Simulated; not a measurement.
# C8Pt4Rb8, r2SCAN: a self-consistent calculation at fixed positions

Program: an electronic-structure code (development build), plane waves with its own PAW datasets. The cell is strained, with displaced atoms. It was generated, and needn't be a real material.

## Input

Lengths are in Å, energies in eV and positions fractional. Keys for the starting density, mixing and convergence are left out.

```yaml
crystal:
  lattice:
    - [7.991509, 4.507562, 0.051443]
    - [-2.736174, 4.632854, 0.066348]
    - [-0.014504, 0.140731, 10.707304]
  atoms:
    - { symbol: C, position: [0.000425, 0.003562, 0.186621] }
    - { symbol: C, position: [0.997439, 0.999959, 0.69151] }
    - { symbol: C, position: [0.496883, 0.502803, 0.18729] }
    - { symbol: C, position: [0.502504, 0.503212, 0.686912] }
    - { symbol: C, position: [0.00191, 0.998881, 0.310367] }
    - { symbol: C, position: [0.006455, 0.996017, 0.812098] }
    - { symbol: C, position: [0.494519, 0.490743, 0.31292] }
    - { symbol: C, position: [0.495972, 0.498205, 0.806875] }
    - { symbol: Pt, position: [0.00373, 0.001448, 0.999515] }
    - { symbol: Pt, position: [0.003508, 0.008748, 0.502375] }
    - { symbol: Pt, position: [0.4981, 0.50055, 0.0038] }
    - { symbol: Pt, position: [0.495022, 0.501799, 0.503656] }
    - { symbol: Rb, position: [0.166018, 0.499212, 0.139589] }
    - { symbol: Rb, position: [0.166941, 0.497705, 0.634002] }
    - { symbol: Rb, position: [0.67197, 0.995067, 0.137518] }
    - { symbol: Rb, position: [0.666662, 0.003202, 0.635741] }
    - { symbol: Rb, position: [0.33732, 0.991369, 0.363362] }
    - { symbol: Rb, position: [0.331564, 0.992483, 0.862208] }
    - { symbol: Rb, position: [0.833497, 0.502706, 0.36051] }
    - { symbol: Rb, position: [0.834407, 0.499921, 0.861337] }
kpoints:
  mp_grid: { grid: [2, 4, 2], shift: [0.0, 0.5, 0.5] }
magnetization:
  spin_polarized: false
scf:
  occupations: { method: methfessel_paxton, width: 0.0433 }
  lower_state_search: "off"
hamiltonian:
  pseudopotentials: { kind: paw }
  xc: r2scan
basis:
  ecutwfc: 500
```

## Result

- Free energy: -78386.9801 eV per cell, -3919.3490 eV per atom (its zero depends on the PAW datasets)
- Energy extrapolated to zero smearing: -78386.9801 eV per cell
- Valence electrons: 176
- k-points at the start of the run: 8
- Spin: not polarised

Electrons near each atom are the smooth valence density's integral over a sphere (radii in Å: C 1.06, Pt 1.40, Rb 1.40). The spheres may overlap, only waves up to 11 Å⁻¹ are summed, and the values aren't ionic charges.

| Atom | Electrons |
|---|---|
| C 1 | 4.17 |
| C 2 | 4.22 |
| C 3 | 4.15 |
| C 4 | 4.29 |
| C 5 | 4.12 |
| C 6 | 4.24 |
| C 7 | 4.09 |
| C 8 | 4.19 |
| Pt 9 | 17.25 |
| Pt 10 | 17.18 |
| Pt 11 | 17.19 |
| Pt 12 | 17.26 |
| Rb 13 | 7.48 |
| Rb 14 | 7.48 |
| Rb 15 | 7.48 |
| Rb 16 | 7.48 |
| Rb 17 | 7.48 |
| Rb 18 | 7.48 |
| Rb 19 | 7.47 |
| Rb 20 | 7.47 |

Long-wave Fourier components of the smooth valence density, as the integral over the cell of the density times exp(-iG·r), in electrons:

| h k l | d, Å | Re | Im |
|---|---|---|---|
| 0 0 1 | 10.704 | -0.30 | 0.13 |
| 1 0 0 | 9.173 | 0.20 | -1.77 |
| 1 0 1 | 7.005 | 0.65 | 0.58 |
| 1 0 -1 | 6.926 | 0.50 | 0.16 |
| 0 1 0 | 5.378 | -0.03 | -0.10 |
| 0 0 2 | 5.352 | 33.3 | -2.03 |
| 0 1 1 | 4.854 | 0.46 | 1.17 |
| 0 1 -1 | 4.759 | 0.18 | 0.37 |
| 1 -1 0 | 4.681 | 59.6 | 1.60 |
| 1 0 2 | 4.646 | 0.18 | -0.33 |
| 1 0 -2 | 4.600 | -0.56 | -2.24 |
| 1 1 0 | 4.599 | 59.6 | -1.15 |
| 2 0 0 | 4.586 | 59.2 | 0.42 |
| 1 -1 -1 | 4.313 | -0.07 | -1.31 |

This state isn't known to be the ground state.
